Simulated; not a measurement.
# Ge2Se4, r2SCAN: a self-consistent calculation at fixed positions

Program: an electronic-structure code (development build), plane waves with its own PAW datasets. The cell is strained, with displaced atoms. It was generated, and needn't be a real material.

## Input

Lengths are in Å, energies in eV and positions fractional. Keys for the starting density, mixing and convergence are left out.

```yaml
crystal:
  lattice:
    - [0.084992, 5.625519, -0.130197]
    - [5.292679, 0.084992, -0.055752]
    - [2.739135, 2.97272, -5.199163]
  atoms:
    - { symbol: Ge, position: [0.519281, 0.469936, 0.982052] }
    - { symbol: Se, position: [0.395057, 0.886894, 0.755461] }
    - { symbol: Se, position: [0.0499, 0.114748, 0.29295] }
    - { symbol: Se, position: [0.867084, 0.379853, 0.76701] }
    - { symbol: Se, position: [0.63059, 0.698275, 0.266118] }
    - { symbol: Ge, position: [0.259546, 0.738074, 0.484918] }
kpoints:
  mp_grid: { grid: [4, 4, 4], shift: [0.5, 0.5, 0.0] }
magnetization:
  spin_polarized: false
scf:
  occupations: { method: cold, width: 0.0176 }
  lower_state_search: "off"
hamiltonian:
  pseudopotentials: { kind: paw }
  xc: r2scan
basis:
  ecutwfc: 500
```

## Result

- Free energy: -30516.4839 eV per cell, -5086.0807 eV per atom (its zero depends on the PAW datasets)
- Energy extrapolated to zero smearing: -30516.4839 eV per cell
- Valence electrons: 92
- k-points at the start of the run: 32
- Spin: not polarised

Electrons near each atom are the smooth valence density's integral over a sphere (radii in Å: Ge 1.40, Se 1.40). The spheres may overlap, only waves up to 11 Å⁻¹ are summed, and the values aren't ionic charges.

| Atom | Electrons |
|---|---|
| Ge 1 | 13.36 |
| Se 2 | 14.97 |
| Se 3 | 14.92 |
| Se 4 | 15.49 |
| Se 5 | 15.35 |
| Ge 6 | 13.58 |

Long-wave Fourier components of the smooth valence density, as the integral over the cell of the density times exp(-iG·r), in electrons:

| h k l | d, Å | Re | Im |
|---|---|---|---|
| 0 0 1 | 5.101 | -3.14 | 0.69 |
| 1 0 1 | 5.020 | -9.93 | 7.82 |
| 1 0 0 | 4.830 | -10.3 | -2.79 |
| 0 1 1 | 4.734 | -7.52 | -19.5 |
| 0 1 0 | 4.660 | -5.99 | 12.8 |
| 1 1 1 | 3.912 | 2.09 | 0.55 |
| 1 -1 0 | 3.794 | -2.49 | 7.83 |
| 1 1 2 | 3.176 | 31.7 | 46.7 |
| 1 -1 1 | 3.070 | 23.0 | -45.8 |
| 1 1 0 | 3.037 | 17.8 | -40.2 |
| 1 -1 -1 | 3.020 | 3.90 | 33.5 |
| 1 0 2 | 2.970 | -9.42 | -11.8 |
| 0 1 2 | 2.886 | -12.3 | 3.73 |
| 1 0 -1 | 2.852 | -12.0 | 15.6 |

This state isn't known to be the ground state.
